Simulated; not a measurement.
# Sc2GaGeAu2, a composed functional: a self-consistent calculation at fixed positions

Program: an electronic-structure code (development build), plane waves with its own PAW datasets. The cell is a crystal's, with a point defect. It was generated, and needn't be a real material.

## Input

Lengths are in Å, energies in eV and positions fractional. Keys for the starting density, mixing and convergence are left out.

```yaml
crystal:
  lattice:
    - [2.121278, 3.699967, 0.005468]
    - [-2.144542, 3.713399, -0.047829]
    - [0.08469, -0.038863, 6.766767]
  atoms:
    - { symbol: Sc, position: [0.855466, 0.038238, 0.983472] }
    - { symbol: Sc, position: [0.084299, 0.904135, 0.509897] }
    - { symbol: Ga, position: [0.332758, 0.333913, 0.267211] }
    - { symbol: Ge, position: [0.706278, 0.663952, 0.790607] }
    - { symbol: Au, position: [0.334947, 0.325154, 0.679979] }
    - { symbol: Au, position: [0.65009, 0.646441, 0.201707] }
kpoints:
  mp_grid: { grid: [5, 5, 3], shift: [0.0, 0.0, 0.5] }
magnetization:
  spin_polarized: false
scf:
  occupations: { method: fermi_dirac }
  lower_state_search: "off"
hamiltonian:
  pseudopotentials: { kind: paw }
  xc: { exchange: { pbe: 0.86, b88: 0.14 }, correlation: lyp }
basis:
  ecutwfc: 420
```

## Result

- Free energy: -38638.7889 eV per cell, -6439.7981 eV per atom (its zero depends on the PAW datasets)
- Energy extrapolated to zero smearing: -38638.7467 eV per cell
- Valence electrons: 87
- k-points at the start of the run: 38
- Spin: not polarised

Electrons near each atom are the smooth valence density's integral over a sphere (radii in Å: Sc 1.40, Ga 1.40, Ge 1.40, Au 1.40). The spheres may overlap, only waves up to 11 Å⁻¹ are summed, and the values aren't ionic charges.

| Atom | Electrons |
|---|---|
| Sc 1 | 9.79 |
| Sc 2 | 9.74 |
| Ga 3 | 12.47 |
| Ge 4 | 13.39 |
| Au 5 | 18.22 |
| Au 6 | 18.17 |

Long-wave Fourier components of the smooth valence density, as its integral over the cell times exp(-iG·r), in electrons:

| h k l | d, Å | Re | Im |
|---|---|---|---|
| 0 0 1 | 6.765 | -0.26 | 1.26 |
| 1 1 0 | 3.706 | -10.6 | 4.51 |
| 0 1 0 | 3.706 | -11.9 | 1.70 |
| 1 0 0 | 3.687 | -12.0 | 3.09 |
| 0 0 2 | 3.382 | -23.6 | -9.58 |
| 0 1 -1 | 3.289 | -2.58 | 2.57 |
| 1 1 -1 | 3.266 | 5.24 | -3.47 |
| 1 0 1 | 3.259 | 0.04 | 24.0 |
| 1 1 1 | 3.235 | -7.05 | -10.8 |
| 1 0 -1 | 3.216 | -2.70 | 15.6 |
| 0 1 1 | 3.214 | 3.21 | 8.14 |
| 0 1 -2 | 2.533 | 29.1 | -2.90 |
| 1 1 -2 | 2.513 | 22.2 | 2.69 |
| 1 0 2 | 2.513 | 15.9 | 5.11 |

This state isn't known to be the ground state.
